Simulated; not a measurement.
# S7P2Hg2, r2SCAN: a self-consistent calculation at fixed positions

Program: an electronic-structure code (development build), plane waves with its own PAW datasets. The cell is strained, with displaced atoms. It was generated, and needn't be a real material.

## Input

Lengths are in Å, energies in eV and positions fractional. Keys for the starting density, mixing and convergence are left out.

```yaml
crystal:
  lattice:
    - [0.001591, 5.748223, -0.029545]
    - [5.422375, -2.872625, -0.001948]
    - [1.960884, 0.040568, -7.76744]
  atoms:
    - { symbol: S, position: [0.776338, 0.049533, 0.764917] }
    - { symbol: S, position: [0.728252, 0.949318, 0.235399] }
    - { symbol: S, position: [0.63435, 0.515346, 0.64226] }
    - { symbol: S, position: [0.105687, 0.486221, 0.353147] }
    - { symbol: P, position: [0.926783, 0.828866, 0.701561] }
    - { symbol: P, position: [0.105604, 0.174108, 0.293302] }
    - { symbol: Hg, position: [0.225696, 0.428607, 0.799438] }
    - { symbol: Hg, position: [0.79698, 0.583897, 0.192167] }
    - { symbol: S, position: [0.124978, 0.74858, 0.895255] }
    - { symbol: S, position: [0.384486, 0.253418, 0.110814] }
    - { symbol: S, position: [0.227251, 0.001218, 0.492508] }
kpoints:
  mp_grid: { grid: [4, 4, 3], shift: [0.0, 0.0, 0.0] }
magnetization:
  spin_polarized: false
scf:
  occupations: { method: fermi_dirac }
  lower_state_search: "off"
hamiltonian:
  pseudopotentials: { kind: paw }
  xc: r2scan
basis:
  ecutwfc: 500
```

## Result

- Free energy: -35517.0851 eV per cell, -3228.8259 eV per atom (its zero depends on the PAW datasets)
- Energy extrapolated to zero smearing: -35517.0851 eV per cell
- Valence electrons: 92
- k-points at the start of the run: 26
- Spin: not polarised

Electrons near each atom are the smooth valence density's integral over a sphere (radii in Å: S 1.32, P 1.39, Hg 1.40). The spheres may overlap, only waves up to 11 Å⁻¹ are summed, and the values aren't ionic charges.

| Atom | Electrons |
|---|---|
| S 1 | 5.38 |
| S 2 | 5.37 |
| S 3 | 5.48 |
| S 4 | 5.45 |
| P 5 | 5.55 |
| P 6 | 5.67 |
| Hg 7 | 18.57 |
| Hg 8 | 18.63 |
| S 9 | 5.47 |
| S 10 | 5.57 |
| S 11 | 5.60 |

Long-wave Fourier components of the smooth valence density, as the integral over the cell of the density times exp(-iG·r), in electrons:

| h k l | d, Å | Re | Im |
|---|---|---|---|
| 0 0 1 | 7.761 | 7.22 | -0.24 |
| 0 1 0 | 5.254 | -22.5 | 1.18 |
| 1 -1 0 | 5.047 | 15.0 | -2.58 |
| 1 0 0 | 5.039 | 14.0 | -2.00 |
| 0 1 1 | 4.958 | -3.03 | -0.07 |
| 1 0 1 | 4.497 | 21.6 | -0.87 |
| 1 -1 -1 | 4.461 | 22.4 | -1.01 |
| 1 -1 1 | 4.033 | -20.7 | 0.00 |
| 1 0 -1 | 3.999 | -20.5 | 2.02 |
| 0 1 -1 | 3.923 | -13.8 | 1.50 |
| 0 0 2 | 3.881 | -31.1 | -1.09 |
| 0 1 2 | 3.573 | 21.2 | 0.99 |
| 1 0 2 | 3.284 | 14.6 | -0.94 |
| 1 -1 -2 | 3.254 | 12.8 | -1.86 |

This state isn't known to be the ground state.
